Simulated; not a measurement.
# Ho2Ga4Ni6, r2SCAN: a self-consistent calculation at fixed positions

Program: an electronic-structure code (development build), plane waves with its own PAW datasets. The cell is a crystal's, with a point defect. It was generated, and needn't be a real material.

## Input

Lengths are in Å, energies in eV and positions fractional. Keys for the starting density, mixing and convergence are left out.

```yaml
crystal:
  lattice:
    - [3.006319, 5.053436, 0.032585]
    - [-3.004763, 5.052538, 0.018123]
    - [0.015965, 0.032318, 6.388218]
  atoms:
    - { symbol: Ho, position: [0.983392, 0.995809, 0.006533] }
    - { symbol: Ho, position: [0.993333, 0.994781, 0.497236] }
    - { symbol: Ga, position: [0.332808, 0.333717, 0.000413] }
    - { symbol: Ni, position: [0.325665, 0.345052, 0.502941] }
    - { symbol: Ga, position: [0.665911, 0.665193, 0.000643] }
    - { symbol: Ga, position: [0.662066, 0.655874, 0.486249] }
    - { symbol: Ni, position: [0.503114, 0.494746, 0.258303] }
    - { symbol: Ni, position: [0.511355, 0.503116, 0.747887] }
    - { symbol: Ni, position: [0.490664, 0.008348, 0.25109] }
    - { symbol: Ga, position: [0.500598, 0.987652, 0.748175] }
    - { symbol: Ni, position: [0.013875, 0.493501, 0.249764] }
    - { symbol: Ni, position: [0.991336, 0.507625, 0.746793] }
kpoints:
  mp_grid: { grid: [4, 4, 3], shift: [0.0, 0.5, 0.5] }
magnetization:
  spin_polarized: false
scf:
  occupations: { method: fermi_dirac, width: 0.0395 }
  lower_state_search: standard
hamiltonian:
  pseudopotentials: { kind: paw }
  xc: r2scan
basis:
  ecutwfc: 500
```

## Result

- Free energy: -72889.5769 eV per cell, -6074.1314 eV per atom (its zero depends on the PAW datasets)
- Energy extrapolated to zero smearing: -72889.4447 eV per cell
- Valence electrons: 202
- k-points at the start of the run: 24
- Spin: not polarised

Electrons near each atom are the smooth valence density's integral over a sphere (radii in Å: Ho 1.40, Ga 1.40, Ni 1.38). The spheres may overlap, only waves up to 11 Å⁻¹ are summed, and the values aren't ionic charges.

| Atom | Electrons |
|---|---|
| Ho 1 | 18.78 |
| Ho 2 | 18.76 |
| Ga 3 | 12.52 |
| Ni 4 | 17.90 |
| Ga 5 | 12.58 |
| Ga 6 | 12.66 |
| Ni 7 | 17.87 |
| Ni 8 | 17.82 |
| Ni 9 | 17.75 |
| Ga 10 | 12.37 |
| Ni 11 | 17.78 |
| Ni 12 | 17.76 |

Long-wave Fourier components of the smooth valence density, as its integral over the cell times exp(-iG·r), in electrons:

| h k l | d, Å | Re | Im |
|---|---|---|---|
| 0 0 1 | 6.388 | -6.65 | -6.90 |
| 1 0 0 | 5.167 | -17.3 | -2.28 |
| 0 1 0 | 5.166 | -29.4 | -3.16 |
| 1 1 0 | 5.053 | -16.3 | 5.98 |
| 1 0 1 | 4.036 | 0.08 | 10.0 |
| 0 1 1 | 4.019 | 2.15 | -1.60 |
| 0 1 -1 | 4.015 | 7.66 | 9.40 |
| 1 0 -1 | 3.999 | 5.66 | 1.31 |
| 1 1 1 | 3.982 | 2.79 | 1.06 |
| 1 1 -1 | 3.944 | -1.39 | -7.35 |
| 0 0 2 | 3.194 | -9.25 | 0.76 |
| 1 -1 0 | 3.006 | 45.3 | 0.62 |
| 2 1 0 | 2.939 | 35.2 | 11.1 |
| 1 2 0 | 2.938 | 44.2 | 3.41 |

This state isn't known to be the ground state.
